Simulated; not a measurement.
# Te4Br4Cd6, a composed functional: a self-consistent calculation at fixed positions

Program: an electronic-structure code (development build), plane waves with its own PAW datasets. The cell is a known structure type with other elements put in, at an estimated volume, with no exact symmetry. It was generated, and needn't be a real material.

## Input

Lengths are in Å, energies in eV and positions fractional. Keys for the starting density, mixing and convergence are left out.

```yaml
crystal:
  lattice:
    - [-4.30710396, 4.64784533, 4.57165724]
    - [4.50397455, -4.62074512, 4.74142762]
    - [4.27419676, 4.58783693, -4.54455702]
  atoms:
    - { symbol: Te, position: [0.570351, 0.572475, 0.559174] }
    - { symbol: Te, position: [0.4934, 0.023835, 0.976717] }
    - { symbol: Te, position: [0.945061, 0.484687, 0.998991] }
    - { symbol: Te, position: [0.014193, 0.948834, 0.505601] }
    - { symbol: Br, position: [0.00135, 0.048261, 0.049784] }
    - { symbol: Br, position: [0.529069, 0.010833, 0.500576] }
    - { symbol: Br, position: [0.443862, 0.49559, 0.97873] }
    - { symbol: Br, position: [0.004812, 0.461791, 0.484561] }
    - { symbol: Cd, position: [0.230355, 0.573813, 0.334636] }
    - { symbol: Cd, position: [0.774914, 0.94421, 0.199977] }
    - { symbol: Cd, position: [0.323096, 0.262879, 0.581589] }
    - { symbol: Cd, position: [0.165658, 0.767514, 0.957826] }
    - { symbol: Cd, position: [0.55069, 0.320724, 0.286667] }
    - { symbol: Cd, position: [0.956516, 0.205996, 0.72547] }
kpoints:
  mp_grid: { grid: [3, 3, 3], shift: [0.0, 0.0, 0.0] }
magnetization:
  spin_polarized: false
scf:
  occupations: { method: fermi_dirac }
  lower_state_search: "off"
hamiltonian:
  pseudopotentials: { kind: paw }
  xc: { exchange: b88, correlation: lyp }
basis:
  ecutwfc: 420
```

## Result

- Free energy: -88790.0431 eV per cell, -6342.1459 eV per atom (its zero depends on the PAW datasets)
- Energy extrapolated to zero smearing: -88790.0431 eV per cell
- Valence electrons: 212
- k-points at the start of the run: 14
- Spin: not polarised

Electrons near each atom are the smooth valence density's integral over a sphere (radii in Å: Te 1.40, Br 1.40, Cd 1.40). The spheres may overlap, only waves up to 11 Å⁻¹ are summed, and the values aren't ionic charges.

| Atom | Electrons |
|---|---|
| Te 1 | 14.51 |
| Te 2 | 14.33 |
| Te 3 | 14.40 |
| Te 4 | 14.45 |
| Br 5 | 6.19 |
| Br 6 | 6.12 |
| Br 7 | 6.15 |
| Br 8 | 6.18 |
| Cd 9 | 18.88 |
| Cd 10 | 18.87 |
| Cd 11 | 18.82 |
| Cd 12 | 18.78 |
| Cd 13 | 19.22 |
| Cd 14 | 19.05 |

Long-wave Fourier components of the smooth valence density, as its integral over the cell times exp(-iG·r), in electrons:

| h k l | d, Å | Re | Im |
|---|---|---|---|
| 1 0 0 | 6.575 | 7.23 | -13.6 |
| 0 1 -1 | 6.535 | -0.43 | 17.7 |
| 0 1 0 | 6.527 | -0.98 | -16.0 |
| 1 -1 0 | 6.384 | 2.61 | 7.74 |
| 0 0 1 | 6.337 | -8.17 | -12.7 |
| 1 0 -1 | 6.249 | 1.63 | -9.99 |
| 1 1 -1 | 4.653 | -56.5 | 4.37 |
| 1 -1 1 | 4.618 | -48.7 | -0.03 |
| 1 -1 -1 | 4.386 | -47.4 | -9.96 |
| 1 1 0 | 3.816 | 17.9 | 32.3 |
| 0 2 -1 | 3.811 | -11.4 | 36.3 |
| 1 -2 1 | 3.772 | -16.2 | -41.3 |
| 1 0 1 | 3.767 | 22.5 | 24.1 |
| 2 -1 0 | 3.731 | -24.8 | 38.9 |

This state isn't known to be the ground state.
